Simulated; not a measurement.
# S2Au3Cs, a composed functional: a self-consistent calculation at fixed positions

Program: an electronic-structure code (development build), plane waves with its own PAW datasets. The cell is strained, with displaced atoms. It was generated, and needn't be a real material.

## Input

Lengths are in Å, energies in eV and positions fractional. Keys for the starting density, mixing and convergence are left out.

```yaml
crystal:
  lattice:
    - [6.260624, -0.002535, 0.043604]
    - [-3.132508, 5.533265, -0.153955]
    - [0.035773, -0.125193, 5.284327]
  atoms:
    - { symbol: S, position: [0.623843, 0.333047, 0.284116] }
    - { symbol: S, position: [0.337709, 0.670896, 0.684512] }
    - { symbol: Au, position: [0.464444, 0.020977, 0.00861] }
    - { symbol: Au, position: [0.000346, 0.47182, 0.01928] }
    - { symbol: Au, position: [0.556549, 0.539229, 0.035831] }
    - { symbol: Cs, position: [0.008872, 0.015186, 0.483074] }
kpoints:
  mp_grid: { grid: [4, 3, 4], shift: [0.5, 0.5, 0.0] }
magnetization:
  spin_polarized: false
scf:
  occupations: { method: gaussian, width: 0.2208 }
  lower_state_search: "off"
hamiltonian:
  pseudopotentials: { kind: paw }
  xc: { exchange: r2scan, correlation: pbe }
basis:
  ecutwfc: 500
```

## Result

- Free energy: -46983.8357 eV per cell, -7830.6393 eV per atom (its zero depends on the PAW datasets)
- Energy extrapolated to zero smearing: -46983.8357 eV per cell
- Valence electrons: 78
- k-points at the start of the run: 24
- Spin: not polarised

Electrons near each atom are the smooth valence density's integral over a sphere (radii in Å: S 1.32, Au 1.40, Cs 1.40). The spheres may overlap, only waves up to 11 Å⁻¹ are summed, and the values aren't ionic charges.

| Atom | Electrons |
|---|---|
| S 1 | 5.85 |
| S 2 | 5.21 |
| Au 3 | 17.93 |
| Au 4 | 17.72 |
| Au 5 | 18.02 |
| Cs 6 | 6.69 |

Long-wave Fourier components of the smooth valence density, as the integral over the cell of the density times exp(-iG·r), in electrons:

| h k l | d, Å | Re | Im |
|---|---|---|---|
| 0 1 0 | 5.527 | -14.2 | -1.53 |
| 1 -1 0 | 5.448 | -12.5 | -4.72 |
| 1 0 0 | 5.447 | -14.5 | 0.91 |
| 0 0 1 | 5.279 | 38.8 | -7.27 |
| 0 1 -1 | 3.912 | -10.8 | -4.85 |
| 1 -1 1 | 3.860 | -23.3 | -6.61 |
| 1 0 -1 | 3.813 | -21.6 | 0.29 |
| 1 0 1 | 3.769 | -9.27 | 4.80 |
| 0 1 1 | 3.730 | -21.4 | 2.40 |
| 1 -1 -1 | 3.726 | -9.97 | -2.56 |
| 1 -2 0 | 3.176 | -2.69 | -10.5 |
| 1 1 0 | 3.175 | -5.46 | -10.1 |
| 2 -1 0 | 3.130 | -4.35 | 15.6 |
| 1 -2 1 | 2.781 | -14.5 | -9.42 |

This state isn't known to be the ground state.
